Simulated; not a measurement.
# NiI2, r2SCAN +U: a self-consistent calculation at fixed positions

Program: an electronic-structure code (development build), plane waves with its own PAW datasets. The cell is a known structure type with other elements put in, at an estimated volume. It was generated, and needn't be a real material.

## Input

Lengths are in Å, energies in eV and positions fractional. Keys for the starting density, mixing and convergence are left out.

```yaml
crystal:
  lattice:
    - [4.178367, 0.0, 0.0]
    - [-2.089184, 3.618576, 0.0]
    - [0.0, 0.0, 6.850112]
  atoms:
    - { symbol: Ni, position: [0.0, 0.0, 0.0] }
    - { symbol: I, position: [0.33333, 0.66667, 0.25] }
    - { symbol: I, position: [0.66667, 0.33333, 0.75] }
kpoints:
  mp_grid: { grid: [5, 5, 3], shift: [0.0, 0.0, 0.5] }
magnetization:
  spin_polarized: false
scf:
  occupations: { method: gaussian, width: 0.017 }
  lower_state_search: "off"
hamiltonian:
  pseudopotentials: { kind: paw }
  xc: r2scan
  hubbard: { projectors: atomic, sites: [{ species: Ni, l: d, u_eff: 3.24 }] }
basis:
  ecutwfc: 500
```

## Result

- Free energy: -20899.4705 eV per cell, -6966.4902 eV per atom (its zero depends on the PAW datasets)
- Energy extrapolated to zero smearing: -20899.4694 eV per cell
- Valence electrons: 52
- k-points at the start of the run: 12
- Spin: not polarised

Electrons near each atom are the smooth valence density's integral over a sphere (radii in Å: Ni 1.38, I 1.40). The spheres may overlap, only waves up to 11 Å⁻¹ are summed, and the values aren't ionic charges.

| Atom | Electrons |
|---|---|
| Ni 1 | 16.98 |
| I 2 | 14.95 |
| I 3 | 14.95 |

Eigenvalues of the Hubbard occupation matrices (for one spin):

- Ni 1 3d: 0.75 0.75 0.99 0.99 0.99

Long-wave Fourier components of the smooth valence density, as the integral over the cell of the density times exp(-iG·r), in electrons:

| h k l | d, Å | Re | Im |
|---|---|---|---|
| 0 0 1 | 6.850 | 16.9 | 0.00 |
| 0 1 0 | 3.619 | 3.03 | 0.00 |
| 1 0 0 | 3.619 | 3.03 | 0.00 |
| 1 -1 0 | 3.619 | 3.03 | 0.00 |
| 0 0 2 | 3.425 | -7.99 | 0.00 |
| 0 1 1 | 3.200 | 32.3 | 0.00 |
| 0 1 -1 | 3.200 | -4.45 | 0.00 |
| 1 0 1 | 3.200 | -4.45 | 0.00 |
| 1 0 -1 | 3.200 | 32.3 | 0.00 |
| 1 -1 1 | 3.200 | 32.3 | 0.00 |
| 1 -1 -1 | 3.200 | -4.45 | 0.00 |
| 0 1 2 | 2.487 | 20.7 | 0.00 |
| 0 1 -2 | 2.487 | 20.7 | 0.00 |
| 1 0 2 | 2.487 | 20.7 | 0.00 |

This state isn't known to be the ground state. Spin polarisation was switched off, and a magnetic state may lie much lower.
